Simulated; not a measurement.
# W2In2Sb2, a composed functional: a self-consistent calculation at fixed positions

Program: an electronic-structure code (development build), plane waves with its own PAW datasets. The cell is a known structure type with other elements put in, at an estimated volume. It was generated, and needn't be a real material.

## Input

Lengths are in Å, energies in eV and positions fractional. Keys for the starting density, mixing and convergence are left out.

```yaml
crystal:
  lattice:
    - [3.92814678, 0.0, 0.0]
    - [1.96407339, -8.5307996, 0.0]
    - [0.0, 0.0, -3.80594399]
  atoms:
    - { symbol: W, position: [0.91002, 0.17996, 0.75] }
    - { symbol: W, position: [0.08998, 0.82004, 0.25] }
    - { symbol: In, position: [0.30058, 0.39884, 0.25] }
    - { symbol: In, position: [0.69942, 0.60116, 0.75] }
    - { symbol: Sb, position: [0.4645, 0.071, 0.25] }
    - { symbol: Sb, position: [0.5355, 0.929, 0.75] }
kpoints:
  mp_grid: { grid: [5, 2, 5], shift: [0.5, 0.5, 0.0] }
magnetization:
  spin_polarized: false
scf:
  occupations: { method: fermi_dirac, width: 0.0128 }
  lower_state_search: "off"
hamiltonian:
  pseudopotentials: { kind: paw }
  xc: { exchange: { rpbe: 0.67, rpw86: 0.33 }, correlation: pbe }
basis:
  ecutwfc: 420
```

## Result

- Free energy: -45074.0094 eV per cell, -7512.3349 eV per atom (its zero depends on the PAW datasets)
- Energy extrapolated to zero smearing: -45074.0079 eV per cell
- Valence electrons: 84
- k-points at the start of the run: 15
- Spin: not polarised

Electrons near each atom are the smooth valence density's integral over a sphere (radii in Å: W 1.40, In 1.40, Sb 1.40). The spheres may overlap, only waves up to 11 Å⁻¹ are summed, and the values aren't ionic charges.

| Atom | Electrons |
|---|---|
| W 1 | 12.27 |
| W 2 | 12.27 |
| In 3 | 11.42 |
| In 4 | 11.42 |
| Sb 5 | 14.02 |
| Sb 6 | 14.02 |

Long-wave Fourier components of the smooth valence density, as its integral over the cell times exp(-iG·r), in electrons:

| h k l | d, Å | Re | Im |
|---|---|---|---|
| 0 1 0 | 8.531 | 16.6 | 0.00 |
| 0 2 0 | 4.265 | 7.04 | 0.00 |
| 1 0 0 | 3.828 | -10.6 | 0.00 |
| 1 1 0 | 3.828 | -10.6 | 0.00 |
| 0 1 1 | 3.476 | -3.18 | 0.00 |
| 0 1 -1 | 3.476 | 3.18 | 0.00 |
| 1 2 0 | 3.232 | -3.60 | 0.00 |
| 1 -1 0 | 3.232 | -3.60 | 0.00 |
| 0 3 0 | 2.844 | -4.57 | 0.00 |
| 0 2 1 | 2.840 | 11.2 | 0.00 |
| 0 2 -1 | 2.840 | -11.2 | 0.00 |
| 1 0 1 | 2.699 | -23.4 | 0.00 |
| 1 0 -1 | 2.699 | 23.4 | 0.00 |
| 1 1 1 | 2.699 | 23.3 | 0.00 |

This state isn't known to be the ground state.
